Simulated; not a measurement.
# Mg8O7P, r2SCAN: a self-consistent calculation at fixed positions

Program: an electronic-structure code (development build), plane waves with its own PAW datasets. The cell is a crystal's, with a point defect. It was generated, and needn't be a real material.

## Input

Lengths are in Å, energies in eV and positions fractional. Keys for the starting density, mixing and convergence are left out.

```yaml
crystal:
  lattice:
    - [0.0, 4.20208464, 4.20208464]
    - [4.20208464, 0.0, 4.20208464]
    - [4.20208464, 4.20208464, 0.0]
  atoms:
    - { symbol: Mg, position: [0.0, 0.0, 0.0] }
    - { symbol: Mg, position: [0.0, 0.0, 0.5] }
    - { symbol: Mg, position: [0.0, 0.5, 0.0] }
    - { symbol: Mg, position: [0.0, 0.5, 0.5] }
    - { symbol: Mg, position: [0.5, 0.0, 0.0] }
    - { symbol: Mg, position: [0.5, 0.0, 0.5] }
    - { symbol: Mg, position: [0.5, 0.5, 0.0] }
    - { symbol: Mg, position: [0.5, 0.5, 0.5] }
    - { symbol: O, position: [0.25, 0.25, 0.25] }
    - { symbol: O, position: [0.25, 0.25, 0.75] }
    - { symbol: O, position: [0.25, 0.75, 0.25] }
    - { symbol: O, position: [0.25, 0.75, 0.75] }
    - { symbol: O, position: [0.75, 0.25, 0.25] }
    - { symbol: O, position: [0.75, 0.25, 0.75] }
    - { symbol: O, position: [0.75, 0.75, 0.25] }
    - { symbol: P, position: [0.75, 0.75, 0.75], spin: 1.0 }
kpoints:
  mp_grid: { grid: [4, 4, 4], shift: [0.0, 0.0, 0.0] }
magnetization:
  spin_polarized: true
scf:
  occupations: { method: fermi_dirac }
hamiltonian:
  pseudopotentials: { kind: paw }
  xc: r2scan
basis:
  ecutwfc: 500
```

## Result

- Free energy: -20166.8207 eV per cell, -1260.4263 eV per atom (its zero depends on the PAW datasets)
- Energy extrapolated to zero smearing: -20166.7684 eV per cell
- Valence electrons: 127
- k-points at the start of the run: 8
- Spin: collinear
- Total spin moment of the cell: about 0.6 μB

Electrons near each atom are the smooth valence density's integral over a sphere (radii in Å: Mg 1.40, O 0.95, P 1.39). The spheres may overlap, only waves up to 11 Å⁻¹ are summed, and the values aren't ionic charges. The spin moments are the program's own, from other spheres that don't overlap.

| Atom | Electrons | Spin moment, μB |
|---|---|---|
| Mg 1 | 9.73 | 0.00 |
| Mg 2 | 10.02 | 0.01 |
| Mg 3 | 10.02 | 0.01 |
| Mg 4 | 10.02 | 0.01 |
| Mg 5 | 10.02 | 0.01 |
| Mg 6 | 10.02 | 0.01 |
| Mg 7 | 10.02 | 0.01 |
| Mg 8 | 9.73 | 0.00 |
| O 9 | 5.83 | 0.00 |
| O 10 | 5.82 | 0.04 |
| O 11 | 5.82 | 0.04 |
| O 12 | 5.82 | 0.04 |
| O 13 | 5.82 | 0.04 |
| O 14 | 5.82 | 0.04 |
| O 15 | 5.82 | 0.04 |
| P 16 | 5.64 | 0.17 |

Long-wave Fourier components of the smooth valence density, as its integral over the cell times exp(-iG·r), in electrons:

| h k l | d, Å | Re | Im |
|---|---|---|---|
| 0 0 1 | 4.852 | 0.00 | -1.81 |
| 0 1 0 | 4.852 | 0.00 | -1.81 |
| 1 0 0 | 4.852 | 0.00 | -1.81 |
| 1 1 1 | 4.852 | 0.00 | 1.81 |
| 0 1 1 | 4.202 | 2.01 | 0.00 |
| 1 0 1 | 4.202 | 2.01 | 0.00 |
| 1 1 0 | 4.202 | 2.01 | 0.00 |
| 0 1 -1 | 2.971 | -2.56 | 0.00 |
| 1 0 -1 | 2.971 | -2.56 | 0.00 |
| 1 1 2 | 2.971 | -2.56 | 0.00 |
| 1 2 1 | 2.971 | -2.56 | 0.00 |
| 1 -1 0 | 2.971 | -2.56 | 0.00 |
| 2 1 1 | 2.971 | -2.56 | 0.00 |
| 0 1 2 | 2.534 | 0.00 | 2.77 |

This state isn't known to be the ground state.
